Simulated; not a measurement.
# Zn2F4, r2SCAN: a self-consistent calculation at fixed positions

Program: an electronic-structure code (development build), plane waves with its own PAW datasets. The cell matches entry 2103615 of the Crystallography Open Database, at 0.994 times its volume per atom.

## Input

Lengths are in Å, energies in eV and positions fractional. Keys for the starting density, mixing and convergence are left out.

```yaml
crystal:
  lattice:
    - [4.694674, 0.0, 0.0]
    - [0.0, 4.694674, 0.0]
    - [0.0, 0.0, 3.127521]
  atoms:
    - { symbol: Zn, position: [0.0, 0.0, 0.0] }
    - { symbol: Zn, position: [0.5, 0.5, 0.5] }
    - { symbol: F, position: [0.3035, 0.3035, 0.0] }
    - { symbol: F, position: [0.1965, 0.8035, 0.5] }
    - { symbol: F, position: [0.6965, 0.6965, 0.0] }
    - { symbol: F, position: [0.8035, 0.1965, 0.5] }
kpoints:
  mp_grid: { grid: [4, 4, 6], shift: [0.5, 0.5, 0.0] }
magnetization:
  spin_polarized: false
scf:
  occupations: { method: methfessel_paxton, width: 0.066 }
  lower_state_search: "off"
hamiltonian:
  pseudopotentials: { kind: paw }
  xc: r2scan
basis:
  ecutwfc: 500
```

## Result

- Free energy: -9894.3083 eV per cell, -1649.0514 eV per atom (its zero depends on the PAW datasets)
- Energy extrapolated to zero smearing: -9894.3083 eV per cell
- Valence electrons: 52
- k-points at the start of the run: 12
- Spin: not polarised

Electrons near each atom are the smooth valence density's integral over a sphere (radii in Å: Zn 1.40, F 0.96). The spheres may overlap, only waves up to 11 Å⁻¹ are summed, and the values aren't ionic charges.

| Atom | Electrons |
|---|---|
| Zn 1 | 11.59 |
| Zn 2 | 11.59 |
| F 3 | 6.77 |
| F 4 | 6.77 |
| F 5 | 6.77 |
| F 6 | 6.77 |

Long-wave Fourier components of the smooth valence density, as its integral over the cell times exp(-iG·r), in electrons:

| h k l | d, Å | Re | Im |
|---|---|---|---|
| 1 1 0 | 3.320 | 20.0 | 0.00 |
| 1 -1 0 | 3.320 | 20.0 | 0.00 |
| 0 1 1 | 2.603 | 8.89 | 0.00 |
| 0 1 -1 | 2.603 | 8.89 | 0.00 |
| 1 0 1 | 2.603 | 8.89 | 0.00 |
| 1 0 -1 | 2.603 | 8.89 | 0.00 |
| 0 2 0 | 2.347 | 0.07 | 0.00 |
| 2 0 0 | 2.347 | 0.07 | 0.00 |
| 1 1 1 | 2.276 | -16.3 | 0.00 |
| 1 1 -1 | 2.276 | -16.3 | 0.00 |
| 1 -1 1 | 2.276 | 16.3 | 0.00 |
| 1 -1 -1 | 2.276 | 16.3 | 0.00 |
| 1 2 0 | 2.099 | 9.93 | 0.00 |
| 1 -2 0 | 2.099 | -9.93 | 0.00 |

This state isn't known to be the ground state.
